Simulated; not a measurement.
# Ir3PrB2, a composed functional: a self-consistent calculation at fixed positions

Program: an electronic-structure code (development build), plane waves with its own PAW datasets. The cell is a slab in vacuum. It was generated, and needn't be a real material.

## Input

Lengths are in Å, energies in eV and positions fractional. Keys for the starting density, mixing and convergence are left out.

```yaml
crystal:
  lattice:
    - [5.471888, 0.0, 0.0]
    - [2.697675, -4.733352, 0.0]
    - [0.0, 0.0, 18.55454047]
  atoms:
    - { symbol: Ir, position: [0.502506, 0.508828, 0.46016934] }
    - { symbol: Ir, position: [0.997629, 0.505949, 0.45810889] }
    - { symbol: Ir, position: [0.515899, 0.996411, 0.45838499] }
    - { symbol: Pr, position: [0.99055, 0.006307, 0.54189111] }
    - { symbol: B, position: [0.330901, 0.336187, 0.54058386] }
    - { symbol: B, position: [0.671384, 0.664628, 0.53985175] }
kpoints:
  mp_grid: { grid: [4, 4, 1], shift: [0.0, 0.0, 0.0] }
magnetization:
  spin_polarized: false
scf:
  occupations: { method: fermi_dirac }
  lower_state_search: "off"
hamiltonian:
  pseudopotentials: { kind: paw }
  xc:
    exchange: { pbe: { weight: 1.0, kappa: 0.674, mu: 0.2193 } }
    correlation: pbesol
efield:
  axis: 3
  dipole_correction: true
basis:
  ecutwfc: 420
```

## Result

- Free energy: -43086.0689 eV per cell, -7181.0115 eV per atom (its zero depends on the PAW datasets)
- Energy extrapolated to zero smearing: -43085.7974 eV per cell
- Valence electrons: 70
- k-points at the start of the run: 10
- Spin: not polarised

Electrons near each atom are the smooth valence density's integral over a sphere (radii in Å: Ir 1.40, Pr 1.40, B 1.15). The spheres may overlap, only waves up to 11 Å⁻¹ are summed, and the values aren't ionic charges.

| Atom | Electrons |
|---|---|
| Ir 1 | 16.04 |
| Ir 2 | 16.01 |
| Ir 3 | 16.01 |
| Pr 4 | 10.34 |
| B 5 | 2.63 |
| B 6 | 2.74 |

Long-wave Fourier components of the smooth valence density, as the integral over the cell of the density times exp(-iG·r), in electrons:

| h k l | d, Å | Re | Im |
|---|---|---|---|
| 0 0 1 | 18.555 | -66.5 | -8.13 |
| 0 0 2 | 9.277 | 56.6 | 15.2 |
| 0 0 3 | 6.185 | -42.7 | -20.3 |
| 1 0 0 | 4.754 | -6.85 | 2.33 |
| 0 1 0 | 4.733 | -7.02 | 1.22 |
| 1 1 0 | 4.721 | -7.01 | 0.58 |
| 0 0 4 | 4.639 | 27.4 | 23.1 |
| 1 0 1 | 4.605 | 6.90 | 2.60 |
| 1 0 -1 | 4.605 | 6.25 | -7.03 |
| 0 1 1 | 4.587 | 7.21 | 3.65 |
| 0 1 -1 | 4.587 | 6.25 | -5.99 |
| 1 1 1 | 4.575 | 6.68 | 4.56 |
| 1 1 -1 | 4.575 | 6.59 | -5.66 |
| 1 0 2 | 4.231 | -6.42 | -7.03 |

This state isn't known to be the ground state. Spin polarisation was switched off, and a magnetic state may lie much lower.
